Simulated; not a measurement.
# Zr2Al4, r2SCAN: a self-consistent calculation at fixed positions

Program: an electronic-structure code (development build), plane waves with its own PAW datasets. The cell is a known structure type with other elements put in, at an estimated volume, with no exact symmetry. It was generated, and needn't be a real material.

## Input

Lengths are in Å, energies in eV and positions fractional. Keys for the starting density, mixing and convergence are left out.

```yaml
crystal:
  lattice:
    - [0.08649427, 3.67218884, 3.50211268]
    - [3.72131909, 0.1031356, 3.48547235]
    - [3.76429159, 3.69852001, 0.06016311]
  atoms:
    - { symbol: Zr, position: [0.001421, 0.949112, 0.02231] }
    - { symbol: Zr, position: [0.236578, 0.297686, 0.179283] }
    - { symbol: Al, position: [0.643132, 0.634832, 0.588715] }
    - { symbol: Al, position: [0.145722, 0.616974, 0.623117] }
    - { symbol: Al, position: [0.676665, 0.577939, 0.125473] }
    - { symbol: Al, position: [0.623519, 0.137587, 0.624207] }
kpoints:
  mp_grid: { grid: [5, 5, 4], shift: [0.0, 0.5, 0.5] }
magnetization:
  spin_polarized: false
scf:
  occupations: { method: fermi_dirac, width: 0.0337 }
  lower_state_search: "off"
hamiltonian:
  pseudopotentials: { kind: paw }
  xc: r2scan
basis:
  ecutwfc: 500
```

## Result

- Free energy: -10552.6660 eV per cell, -1758.7777 eV per atom (its zero depends on the PAW datasets)
- Energy extrapolated to zero smearing: -10552.6631 eV per cell
- Valence electrons: 36
- k-points at the start of the run: 50
- Spin: not polarised

Electrons near each atom are the smooth valence density's integral over a sphere (radii in Å: Zr 1.40, Al 1.40). The spheres may overlap, only waves up to 11 Å⁻¹ are summed, and the values aren't ionic charges.

| Atom | Electrons |
|---|---|
| Zr 1 | 10.30 |
| Zr 2 | 10.38 |
| Al 3 | 2.67 |
| Al 4 | 2.69 |
| Al 5 | 2.76 |
| Al 6 | 2.66 |

Long-wave Fourier components of the smooth valence density, as its integral over the cell times exp(-iG·r), in electrons:

| h k l | d, Å | Re | Im |
|---|---|---|---|
| 1 1 1 | 4.245 | 4.02 | 7.74 |
| 0 0 1 | 4.149 | 9.48 | -6.87 |
| 1 0 0 | 4.117 | 7.24 | -6.01 |
| 0 1 0 | 4.090 | 3.04 | -3.69 |
| 0 1 1 | 3.698 | -0.03 | 0.20 |
| 1 0 1 | 3.631 | 1.58 | -4.88 |
| 1 1 0 | 3.463 | -0.25 | 3.66 |
| 1 1 2 | 2.638 | 8.92 | 3.20 |
| 1 -1 0 | 2.547 | 8.80 | 0.12 |
| 1 2 1 | 2.542 | 8.86 | 1.98 |
| 2 1 1 | 2.533 | 9.10 | 2.19 |
| 1 0 -1 | 2.513 | 8.96 | -1.02 |
| 0 1 -1 | 2.480 | 7.38 | -1.11 |
| 1 2 2 | 2.246 | 5.04 | -2.31 |

This state isn't known to be the ground state.
